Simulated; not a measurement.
# Ge8Pt4Yb4, a composed functional: a self-consistent calculation at fixed positions

Program: an electronic-structure code (development build), plane waves with its own PAW datasets. The cell is a known structure type with other elements put in, then strained and with its atoms displaced. It was generated, and needn't be a real material.

## Input

Lengths are in Å, energies in eV and positions fractional. Keys for the starting density, mixing and convergence are left out.

```yaml
crystal:
  lattice:
    - [0.012711, 8.559598, 0.081066]
    - [4.181174, 0.006269, -0.028239]
    - [2.150144, 4.207606, -7.650445]
  atoms:
    - { symbol: Ge, position: [0.392666, 0.42299, 0.173813] }
    - { symbol: Ge, position: [0.576562, 0.635496, 0.84125] }
    - { symbol: Pt, position: [0.617664, 0.355774, 0.279872] }
    - { symbol: Pt, position: [0.093465, 0.347612, 0.308668] }
    - { symbol: Pt, position: [0.387814, 0.617134, 0.723931] }
    - { symbol: Pt, position: [0.916429, 0.644411, 0.689626] }
    - { symbol: Yb, position: [0.20268, 0.232364, 0.605455] }
    - { symbol: Yb, position: [0.828877, 0.841322, 0.38478] }
    - { symbol: Ge, position: [0.085755, 0.617271, 0.867261] }
    - { symbol: Ge, position: [0.927282, 0.532973, 0.128398] }
    - { symbol: Yb, position: [0.194378, 0.968498, 0.029771] }
    - { symbol: Yb, position: [0.781251, 0.962469, 0.999937] }
    - { symbol: Ge, position: [0.539842, 0.213773, 0.619545] }
    - { symbol: Ge, position: [0.844571, 0.22192, 0.605252] }
    - { symbol: Ge, position: [0.447151, 0.768523, 0.400737] }
    - { symbol: Ge, position: [0.147317, 0.794511, 0.395006] }
kpoints:
  mp_grid: { grid: [3, 5, 3], shift: [0.5, 0.0, 0.0] }
magnetization:
  spin_polarized: false
scf:
  occupations: { method: fermi_dirac }
  lower_state_search: "off"
hamiltonian:
  pseudopotentials: { kind: paw }
  xc:
    exchange: { pbe: { weight: 1.0, kappa: 0.966, mu: 0.2734 } }
    correlation: { pbe: { weight: 1.0, beta: 0.0546 } }
basis:
  ecutwfc: 420
```

## Result

- Free energy: -140611.7844 eV per cell, -8788.2365 eV per atom (its zero depends on the PAW datasets)
- Energy extrapolated to zero smearing: -140611.5602 eV per cell
- Valence electrons: 280
- k-points at the start of the run: 23
- Spin: not polarised

Electrons near each atom are the smooth valence density's integral over a sphere (radii in Å: Ge 1.40, Pt 1.40, Yb 1.40). The spheres may overlap, only waves up to 11 Å⁻¹ are summed, and the values aren't ionic charges.

| Atom | Electrons |
|---|---|
| Ge 1 | 13.29 |
| Ge 2 | 13.18 |
| Pt 3 | 17.37 |
| Pt 4 | 17.66 |
| Pt 5 | 17.57 |
| Pt 6 | 17.46 |
| Yb 7 | 22.30 |
| Yb 8 | 22.33 |
| Ge 9 | 13.91 |
| Ge 10 | 13.99 |
| Yb 11 | 22.26 |
| Yb 12 | 22.20 |
| Ge 13 | 13.42 |
| Ge 14 | 13.61 |
| Ge 15 | 13.32 |
| Ge 16 | 13.74 |

Long-wave Fourier components of the smooth valence density, as its integral over the cell times exp(-iG·r), in electrons:

| h k l | d, Å | Re | Im |
|---|---|---|---|
| 0 0 1 | 7.675 | -17.8 | -4.27 |
| 1 0 0 | 7.537 | 23.8 | -4.89 |
| 1 0 1 | 7.414 | 11.4 | -3.85 |
| 1 0 -1 | 4.430 | -1.32 | 8.91 |
| 1 0 2 | 4.355 | 8.33 | 0.58 |
| 2 0 1 | 4.279 | -21.3 | -4.48 |
| 0 1 1 | 4.048 | 3.01 | 13.1 |
| 0 1 0 | 4.020 | -12.4 | 16.3 |
| 0 0 2 | 3.838 | -3.75 | -5.61 |
| 2 0 0 | 3.769 | -10.5 | 1.30 |
| 1 1 1 | 3.761 | 14.6 | -2.54 |
| 1 -1 0 | 3.752 | 23.2 | -0.49 |
| 2 0 2 | 3.707 | -11.6 | 6.22 |
| 1 -1 -1 | 3.399 | 7.18 | -3.09 |

This state isn't known to be the ground state.
